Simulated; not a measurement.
# S2Cu2Mn2, a composed functional: a self-consistent calculation at fixed positions

Program: an electronic-structure code (development build), plane waves with its own PAW datasets. The cell is a known structure type with other elements put in, at an estimated volume. It was generated, and needn't be a real material.

## Input

Lengths are in Å, energies in eV and positions fractional. Keys for the starting density, mixing and convergence are left out.

```yaml
crystal:
  lattice:
    - [1.95795297, 3.21181374, 0.0]
    - [1.95795297, -3.21181374, 0.0]
    - [0.0, 0.0, -7.70642417]
  atoms:
    - { symbol: S, position: [0.8, 0.2, 0.75] }
    - { symbol: S, position: [0.2, 0.8, 0.25] }
    - { symbol: Cu, position: [0.0, 0.0, 0.0], spin: 1.0 }
    - { symbol: Cu, position: [0.0, 0.0, 0.5], spin: 1.0 }
    - { symbol: Mn, position: [0.46, 0.54, 0.75], spin: 4.5 }
    - { symbol: Mn, position: [0.54, 0.46, 0.25], spin: 4.5 }
kpoints:
  mp_grid: { grid: [3, 3, 1], shift: [0, 0, 0] }
magnetization:
  spin_polarized: true
scf:
  occupations: { method: fermi_dirac }
  lower_state_search: full
hamiltonian:
  pseudopotentials: { kind: paw }
  xc:
    exchange: pbe
    correlation: pbe
    exx: { coeff: 0.269, omega: 0.119 }
basis:
  ecutwfc: 420
```

## Result

The hybrid ran on the mesh above. Its free energy and density were then corrected to a 5×5×3 mesh, by adding the change that a PBE run showed between the two meshes.

- Free energy: -22849.8058 eV per cell, -3808.3010 eV per atom (its zero depends on the PAW datasets)
- Valence electrons: 80
- Spin: collinear
- Total spin moment of the cell: about 8.1 μB

Electrons near each atom are the smooth valence density's integral over a sphere (radii in Å: S 1.32, Cu 1.40, Mn 1.40). The spheres may overlap, only waves up to 11 Å⁻¹ are summed, and the values aren't ionic charges. The spin moments are the program's own, from other spheres that don't overlap.

| Atom | Electrons | Spin moment, μB |
|---|---|---|
| S 1 | 5.81 | 0.01 |
| S 2 | 5.81 | 0.01 |
| Cu 3 | 18.56 | 0.01 |
| Cu 4 | 18.56 | 0.01 |
| Mn 5 | 14.67 | 3.72 |
| Mn 6 | 14.67 | 3.72 |

Long-wave Fourier components of the smooth valence density, as its integral over the cell times exp(-iG·r), in electrons:

| h k l | d, Å | Re | Im |
|---|---|---|---|
| 0 0 2 | 3.853 | 1.37 | 0.00 |
| 1 0 0 | 3.344 | 11.0 | 0.00 |
| 0 1 0 | 3.344 | 11.0 | 0.00 |
| 1 -1 0 | 3.212 | 44.3 | 0.00 |
| 0 1 1 | 3.067 | 0.02 | 0.00 |
| 0 1 -1 | 3.067 | -0.02 | 0.00 |
| 1 0 1 | 3.067 | -0.02 | 0.00 |
| 1 0 -1 | 3.067 | 0.02 | 0.00 |
| 1 -1 1 | 2.965 | -12.9 | 0.00 |
| 1 -1 -1 | 2.965 | 12.9 | 0.00 |
| 0 1 2 | 2.525 | 43.5 | 0.00 |
| 0 1 -2 | 2.525 | 43.5 | 0.00 |
| 1 0 2 | 2.525 | 43.5 | 0.00 |
| 1 0 -2 | 2.525 | 43.5 | 0.00 |

This state isn't known to be the ground state.
